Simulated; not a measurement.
# CuNiTe2, PBE: a self-consistent calculation at fixed positions

Program: an electronic-structure code (development build), plane waves with its own PAW datasets. The cell is a known structure type with other elements put in, at an estimated volume. It was generated, and needn't be a real material.

## Input

Lengths are in Å, energies in eV and positions fractional. Keys for the starting density, mixing and convergence are left out.

```yaml
crystal:
  lattice:
    - [4.166161, 0.0, 0.0]
    - [-2.08308, 3.608002, 0.0]
    - [0.0, 0.0, 5.284267]
  atoms:
    - { symbol: Cu, position: [0.0, 0.0, 0.0] }
    - { symbol: Ni, position: [0.0, 0.0, 0.5] }
    - { symbol: Te, position: [0.33333, 0.66667, 0.2703] }
    - { symbol: Te, position: [0.66667, 0.33333, 0.7297] }
kpoints:
  mp_grid: { grid: [5, 5, 4], shift: [0.0, 0.0, 0.0] }
magnetization:
  spin_polarized: false
scf:
  occupations: { method: fermi_dirac }
  lower_state_search: "off"
hamiltonian:
  pseudopotentials: { kind: paw }
  xc: pbe
basis:
  ecutwfc: 420
```

## Result

- Free energy: -26425.2057 eV per cell, -6606.3014 eV per atom (its zero depends on the PAW datasets)
- Energy extrapolated to zero smearing: -26425.1698 eV per cell
- Valence electrons: 69
- k-points at the start of the run: 17
- Spin: not polarised

Electrons near each atom are the smooth valence density's integral over a sphere (radii in Å: Cu 1.40, Ni 1.38, Te 1.40). The spheres may overlap, only waves up to 11 Å⁻¹ are summed, and the values aren't ionic charges.

| Atom | Electrons |
|---|---|
| Cu 1 | 18.53 |
| Ni 2 | 17.70 |
| Te 3 | 14.10 |
| Te 4 | 14.10 |

Long-wave Fourier components of the smooth valence density, as its integral over the cell times exp(-iG·r), in electrons:

| h k l | d, Å | Re | Im |
|---|---|---|---|
| 0 0 1 | 5.284 | -2.36 | 0.00 |
| 1 -1 0 | 3.608 | 19.6 | 0.00 |
| 0 1 0 | 3.608 | 19.6 | 0.00 |
| 1 0 0 | 3.608 | 19.6 | 0.00 |
| 1 -1 1 | 2.980 | 18.1 | 0.00 |
| 1 -1 -1 | 2.980 | -13.9 | 0.00 |
| 0 1 1 | 2.980 | 18.1 | 0.00 |
| 0 1 -1 | 2.980 | -13.9 | 0.00 |
| 1 0 1 | 2.980 | -13.9 | 0.00 |
| 1 0 -1 | 2.980 | 18.1 | 0.00 |
| 0 0 2 | 2.642 | 10.3 | 0.00 |
| 0 1 2 | 2.132 | 26.4 | 0.00 |
| 0 1 -2 | 2.132 | 32.1 | 0.00 |
| 1 -1 2 | 2.132 | 26.4 | 0.00 |

This state isn't known to be the ground state.
